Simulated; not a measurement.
# Hf2MoOsO6, r2SCAN: a self-consistent calculation at fixed positions

Program: an electronic-structure code (development build), plane waves with its own PAW datasets. The cell is a known structure type with other elements put in, at an estimated volume. It was generated, and needn't be a real material.

## Input

Lengths are in Å, energies in eV and positions fractional. Keys for the starting density, mixing and convergence are left out.

```yaml
crystal:
  lattice:
    - [0.0, 5.264174, 0.0]
    - [5.264174, 0.0, 0.0]
    - [2.632087, 2.632087, -3.734816]
  atoms:
    - { symbol: Hf, position: [0.75, 0.25, 0.5] }
    - { symbol: Hf, position: [0.25, 0.75, 0.5] }
    - { symbol: Mo, position: [0.5, 0.5, 0.0] }
    - { symbol: Os, position: [0.0, 0.0, 0.0] }
    - { symbol: O, position: [0.235, 0.235, 0.53] }
    - { symbol: O, position: [0.765, 0.765, 0.47] }
    - { symbol: O, position: [0.248, 0.248, 0.0] }
    - { symbol: O, position: [0.248, 0.752, 0.0] }
    - { symbol: O, position: [0.752, 0.752, 0.0] }
    - { symbol: O, position: [0.752, 0.248, 0.0] }
kpoints:
  mp_grid: { grid: [4, 4, 5], shift: [0.0, 0.0, 0.0] }
magnetization:
  spin_polarized: false
scf:
  occupations: { method: gaussian, width: 0.1513 }
  lower_state_search: "off"
hamiltonian:
  pseudopotentials: { kind: paw }
  xc: r2scan
basis:
  ecutwfc: 500
```

## Result

- Free energy: -51235.5669 eV per cell, -5123.5567 eV per atom (its zero depends on the PAW datasets)
- Energy extrapolated to zero smearing: -51235.5181 eV per cell
- Valence electrons: 118
- k-points at the start of the run: 27
- Spin: not polarised

Electrons near each atom are the smooth valence density's integral over a sphere (radii in Å: Hf 1.40, Mo 1.40, Os 1.40, O 0.95). The spheres may overlap, only waves up to 11 Å⁻¹ are summed, and the values aren't ionic charges.

| Atom | Electrons |
|---|---|
| Hf 1 | 23.73 |
| Hf 2 | 23.73 |
| Mo 3 | 14.33 |
| Os 4 | 17.58 |
| O 5 | 5.99 |
| O 6 | 5.99 |
| O 7 | 5.95 |
| O 8 | 5.96 |
| O 9 | 5.95 |
| O 10 | 5.96 |

Long-wave Fourier components of the smooth valence density, as its integral over the cell times exp(-iG·r), in electrons:

| h k l | d, Å | Re | Im |
|---|---|---|---|
| 0 1 0 | 4.303 | 2.89 | 0.00 |
| 0 1 1 | 4.303 | 2.89 | 0.00 |
| 1 0 0 | 4.303 | 2.89 | 0.00 |
| 1 0 1 | 4.303 | 2.89 | 0.00 |
| 0 0 1 | 3.735 | -8.87 | 0.00 |
| 1 1 1 | 3.722 | -9.02 | 0.00 |
| 1 -1 0 | 3.722 | -9.02 | 0.00 |
| 1 1 0 | 2.636 | 38.2 | 0.00 |
| 1 1 2 | 2.636 | 38.2 | 0.00 |
| 1 -1 1 | 2.636 | 38.2 | 0.00 |
| 1 -1 -1 | 2.636 | 38.2 | 0.00 |
| 0 2 1 | 2.632 | 38.0 | 0.00 |
| 2 0 1 | 2.632 | 38.0 | 0.00 |
| 0 1 2 | 2.251 | -0.76 | 0.00 |

This state isn't known to be the ground state.
